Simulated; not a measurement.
# H2Y2C, a composed functional: a self-consistent calculation at fixed positions

Program: an electronic-structure code (development build), plane waves with its own PAW datasets. The cell is strained, with displaced atoms. It was generated, and needn't be a real material.

## Input

Lengths are in Å, energies in eV and positions fractional. Keys for the starting density, mixing and convergence are left out.

```yaml
crystal:
  lattice:
    - [1.952389, 3.229051, 0.19248]
    - [-1.915265, 3.207617, 0.070691]
    - [0.199804, 0.249273, 6.032335]
  atoms:
    - { symbol: H, position: [0.306596, 0.315308, 0.597994] }
    - { symbol: H, position: [0.648511, 0.648867, 0.402852] }
    - { symbol: "Y", position: [0.313422, 0.36355, 0.23839] }
    - { symbol: "Y", position: [0.657229, 0.672624, 0.782765] }
    - { symbol: C, position: [0.996677, 0.008064, 0.993523] }
kpoints:
  mp_grid: { grid: [5, 6, 3], shift: [0.0, 0.0, 0.0] }
magnetization:
  spin_polarized: false
scf:
  occupations: { method: fermi_dirac, width: 0.0155 }
  lower_state_search: "off"
hamiltonian:
  pseudopotentials: { kind: paw }
  xc: { exchange: r2scan, correlation: pbe }
basis:
  ecutwfc: 500
```

## Result

- Free energy: -8005.5713 eV per cell, -1601.1143 eV per atom (its zero depends on the PAW datasets)
- Energy extrapolated to zero smearing: -8005.5713 eV per cell
- Valence electrons: 28
- k-points at the start of the run: 46
- Spin: not polarised

Electrons near each atom are the smooth valence density's integral over a sphere (radii in Å: H 0.66, Y 1.40, C 1.06). The spheres may overlap, only waves up to 11 Å⁻¹ are summed, and the values aren't ionic charges.

| Atom | Electrons |
|---|---|
| H 1 | 0.68 |
| H 2 | 0.68 |
| Y 3 | 8.80 |
| Y 4 | 8.84 |
| C 5 | 3.63 |

Long-wave Fourier components of the smooth valence density, as its integral over the cell times exp(-iG·r), in electrons:

| h k l | d, Å | Re | Im |
|---|---|---|---|
| 0 0 1 | 6.008 | 4.68 | 0.01 |
| 1 0 0 | 3.320 | -3.47 | -0.58 |
| 0 1 0 | 3.298 | -4.59 | 0.50 |
| 1 1 0 | 3.210 | -3.40 | -0.20 |
| 1 0 1 | 3.033 | -5.94 | 0.12 |
| 0 0 2 | 3.004 | -6.96 | 1.52 |
| 1 1 1 | 2.933 | 10.7 | -0.71 |
| 0 1 -1 | 2.907 | 9.79 | -0.57 |
| 0 1 1 | 2.876 | -5.02 | 1.76 |
| 1 0 -1 | 2.793 | 9.80 | 1.15 |
| 1 1 -1 | 2.740 | -5.35 | -0.20 |
| 1 0 2 | 2.344 | 1.96 | -0.10 |
| 1 1 2 | 2.288 | 7.23 | -0.48 |
| 0 1 -2 | 2.235 | 7.57 | -0.02 |

This state isn't known to be the ground state.
